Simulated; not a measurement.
# As4In4Be2Li2Sb2, r2SCAN: a self-consistent calculation at fixed positions

Program: an electronic-structure code (development build), plane waves with its own PAW datasets. The cell is a stack of two films. It was generated, and needn't be a real material.

## Input

Lengths are in Å, energies in eV and positions fractional. Keys for the starting density, mixing and convergence are left out.

```yaml
crystal:
  lattice:
    - [4.070356, -0.055656, 0.07242]
    - [-2.083378, 3.550521, -0.042664]
    - [0.36851, -0.037921, 21.36167]
  atoms:
    - { symbol: As, position: [0.413503, 0.324868, 0.042564] }
    - { symbol: As, position: [0.037579, 0.663126, 0.193583] }
    - { symbol: As, position: [0.676571, 0.924254, 0.361292] }
    - { symbol: As, position: [0.365194, 0.319115, 0.515061] }
    - { symbol: In, position: [0.67195, 0.962881, 0.128811] }
    - { symbol: In, position: [0.369658, 0.351753, 0.28891] }
    - { symbol: In, position: [0.061857, 0.690193, 0.440468] }
    - { symbol: In, position: [0.690765, 0.006566, 0.60272] }
    - { symbol: Be, position: [0.590602, 0.171872, 0.725276] }
    - { symbol: Be, position: [0.956657, 0.833276, 0.896169] }
    - { symbol: Li, position: [0.318514, 0.56709, 0.783294] }
    - { symbol: Li, position: [0.249809, 0.530061, 0.939445] }
    - { symbol: Sb, position: [0.55913, 0.156518, 0.850171] }
    - { symbol: Sb, position: [0.90333, 0.787789, 0.696466] }
kpoints:
  mp_grid: { grid: [5, 5, 1], shift: [0.5, 0.0, 0.0] }
magnetization:
  spin_polarized: false
scf:
  occupations: { method: fermi_dirac }
  lower_state_search: "off"
hamiltonian:
  pseudopotentials: { kind: paw }
  xc: r2scan
basis:
  ecutwfc: 500
```

## Result

- Free energy: -55500.2702 eV per cell, -3964.3050 eV per atom (its zero depends on the PAW datasets)
- Energy extrapolated to zero smearing: -55500.1823 eV per cell
- Valence electrons: 152
- k-points at the start of the run: 13
- Spin: not polarised

Electrons near each atom are the smooth valence density's integral over a sphere (radii in Å: As 1.40, In 1.40, Be 1.31, Li 1.40, Sb 1.40). The spheres may overlap, only waves up to 11 Å⁻¹ are summed, and the values aren't ionic charges.

| Atom | Electrons |
|---|---|
| As 1 | 13.75 |
| As 2 | 14.03 |
| As 3 | 14.12 |
| As 4 | 13.98 |
| In 5 | 11.40 |
| In 6 | 11.35 |
| In 7 | 11.37 |
| In 8 | 11.43 |
| Be 9 | 2.02 |
| Be 10 | 1.70 |
| Li 11 | 2.88 |
| Li 12 | 2.68 |
| Sb 13 | 13.34 |
| Sb 14 | 13.42 |

Long-wave Fourier components of the smooth valence density, as its integral over the cell times exp(-iG·r), in electrons:

| h k l | d, Å | Re | Im |
|---|---|---|---|
| 0 0 1 | 21.352 | -12.9 | -13.5 |
| 0 0 2 | 10.676 | -3.11 | -6.28 |
| 0 0 3 | 7.117 | -7.44 | -7.58 |
| 0 0 4 | 5.338 | -10.3 | -3.76 |
| 0 0 5 | 4.270 | -6.31 | -6.83 |
| 1 -1 0 | 3.565 | 8.16 | -6.37 |
| 0 0 6 | 3.559 | 18.7 | -19.9 |
| 1 -1 1 | 3.534 | 0.22 | -7.12 |
| 0 1 0 | 3.522 | 8.04 | -0.05 |
| 1 -1 -1 | 3.498 | -13.8 | -5.41 |
| 1 0 0 | 3.481 | -17.9 | 5.52 |
| 0 1 -1 | 3.476 | -10.8 | -19.2 |
| 0 1 1 | 3.473 | 0.98 | -1.81 |
| 1 0 1 | 3.452 | -17.2 | -4.68 |

This state isn't known to be the ground state.
